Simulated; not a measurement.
# Cs2YCl6Na, PBE: a self-consistent calculation at fixed positions

Program: an electronic-structure code (development build), plane waves with its own PAW datasets. The cell matches entry 4344487 of the Crystallography Open Database, at 0.985 times its volume per atom.

## Input

Lengths are in Å, energies in eV and positions fractional. Keys for the starting density, mixing and convergence are left out.

```yaml
crystal:
  lattice:
    - [0.0, 5.343403, 5.343403]
    - [5.343403, 0.0, 5.343403]
    - [5.343403, 5.343403, 0.0]
  atoms:
    - { symbol: Cs, position: [0.25, 0.25, 0.25] }
    - { symbol: Cs, position: [0.75, 0.75, 0.75] }
    - { symbol: "Y", position: [0.0, 0.0, 0.0] }
    - { symbol: Cl, position: [0.7561, 0.2439, 0.2439] }
    - { symbol: Cl, position: [0.2439, 0.7561, 0.2439] }
    - { symbol: Cl, position: [0.2439, 0.7561, 0.7561] }
    - { symbol: Cl, position: [0.7561, 0.2439, 0.7561] }
    - { symbol: Cl, position: [0.2439, 0.2439, 0.7561] }
    - { symbol: Cl, position: [0.7561, 0.7561, 0.2439] }
    - { symbol: Na, position: [0.5, 0.5, 0.5] }
kpoints:
  mp_grid: { grid: [3, 3, 3], shift: [0.0, 0.0, 0.0] }
magnetization:
  spin_polarized: false
scf:
  occupations: { method: fermi_dirac }
  lower_state_search: "off"
hamiltonian:
  pseudopotentials: { kind: paw }
  xc: pbe
basis:
  ecutwfc: 420
```

## Result

- Free energy: -23175.1580 eV per cell, -2317.5158 eV per atom (its zero depends on the PAW datasets)
- Energy extrapolated to zero smearing: -23175.1580 eV per cell
- Valence electrons: 80
- k-points at the start of the run: 4
- Spin: not polarised

Electrons near each atom are the smooth valence density's integral over a sphere (radii in Å: Cs 1.40, Y 1.40, Cl 1.28, Na 1.40). The spheres may overlap, only waves up to 11 Å⁻¹ are summed, and the values aren't ionic charges.

| Atom | Electrons |
|---|---|
| Cs 1 | 6.68 |
| Cs 2 | 6.68 |
| Y 3 | 8.88 |
| Cl 4 | 6.26 |
| Cl 5 | 6.26 |
| Cl 6 | 6.26 |
| Cl 7 | 6.26 |
| Cl 8 | 6.26 |
| Cl 9 | 6.26 |
| Na 10 | 8.30 |

Long-wave Fourier components of the smooth valence density, as its integral over the cell times exp(-iG·r), in electrons:

| h k l | d, Å | Re | Im |
|---|---|---|---|
| 0 0 1 | 6.170 | 2.02 | 0.00 |
| 0 1 0 | 6.170 | 2.02 | 0.00 |
| 1 0 0 | 6.170 | 2.02 | 0.00 |
| 1 1 1 | 6.170 | 2.02 | 0.00 |
| 0 1 1 | 5.343 | 15.4 | 0.00 |
| 1 0 1 | 5.343 | 15.4 | 0.00 |
| 1 1 0 | 5.343 | 15.4 | 0.00 |
| 0 1 -1 | 3.778 | 13.2 | 0.00 |
| 1 0 -1 | 3.778 | 13.2 | 0.00 |
| 1 1 2 | 3.778 | 13.2 | 0.00 |
| 1 2 1 | 3.778 | 13.2 | 0.00 |
| 1 -1 0 | 3.778 | 13.2 | 0.00 |
| 2 1 1 | 3.778 | 13.2 | 0.00 |
| 1 1 -1 | 3.222 | -1.51 | 0.00 |

This state isn't known to be the ground state.
